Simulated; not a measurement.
# Ge2Ag2Ba, r2SCAN: a self-consistent calculation at fixed positions

Program: an electronic-structure code (development build), plane waves with its own PAW datasets. The cell matches entry 7209360 of the Crystallography Open Database, at 0.976 times its volume per atom.

## Input

Lengths are in Å, energies in eV and positions fractional. Keys for the starting density, mixing and convergence are left out.

```yaml
crystal:
  lattice:
    - [-2.27156428, 2.27156428, 5.30196991]
    - [2.27156428, -2.27156428, 5.30196991]
    - [2.27156428, 2.27156428, -5.30196991]
  atoms:
    - { symbol: Ge, position: [0.38, 0.38, 0.0] }
    - { symbol: Ge, position: [0.62, 0.62, 0.0] }
    - { symbol: Ag, position: [0.75, 0.25, 0.5] }
    - { symbol: Ag, position: [0.25, 0.75, 0.5] }
    - { symbol: Ba, position: [0.0, 0.0, 0.0] }
kpoints:
  mp_grid: { grid: [4, 4, 6], shift: [0.5, 0.5, 0.0] }
magnetization:
  spin_polarized: false
scf:
  occupations: { method: fermi_dirac }
  lower_state_search: "off"
hamiltonian:
  pseudopotentials: { kind: paw }
  xc: r2scan
basis:
  ecutwfc: 500
```

## Result

- Free energy: -29779.8778 eV per cell, -5955.9756 eV per atom (its zero depends on the PAW datasets)
- Energy extrapolated to zero smearing: -29779.8394 eV per cell
- Valence electrons: 76
- k-points at the start of the run: 32
- Spin: not polarised

Electrons near each atom are the smooth valence density's integral over a sphere (radii in Å: Ge 1.40, Ag 1.40, Ba 1.40). The spheres may overlap, only waves up to 11 Å⁻¹ are summed, and the values aren't ionic charges.

| Atom | Electrons |
|---|---|
| Ge 1 | 13.03 |
| Ge 2 | 13.03 |
| Ag 3 | 18.18 |
| Ag 4 | 18.18 |
| Ba 5 | 7.38 |

Long-wave Fourier components of the smooth valence density, as its integral over the cell times exp(-iG·r), in electrons:

| h k l | d, Å | Re | Im |
|---|---|---|---|
| 1 1 -1 | 5.302 | -24.7 | 0.00 |
| 0 1 0 | 4.176 | -11.1 | 0.00 |
| 0 1 -1 | 4.176 | -11.1 | 0.00 |
| 1 0 0 | 4.176 | -11.1 | 0.00 |
| 1 0 -1 | 4.176 | -11.1 | 0.00 |
| 1 -1 0 | 3.212 | -2.59 | 0.00 |
| 0 0 1 | 3.212 | -2.60 | 0.00 |
| 1 2 -2 | 2.790 | 14.7 | 0.00 |
| 1 2 -1 | 2.790 | 14.7 | 0.00 |
| 2 1 -1 | 2.790 | 14.7 | 0.00 |
| 2 1 -2 | 2.790 | 14.7 | 0.00 |
| 0 2 -1 | 2.748 | 27.6 | 0.00 |
| 1 1 0 | 2.748 | 27.6 | 0.00 |
| 1 1 -2 | 2.748 | 27.6 | 0.00 |

This state isn't known to be the ground state.
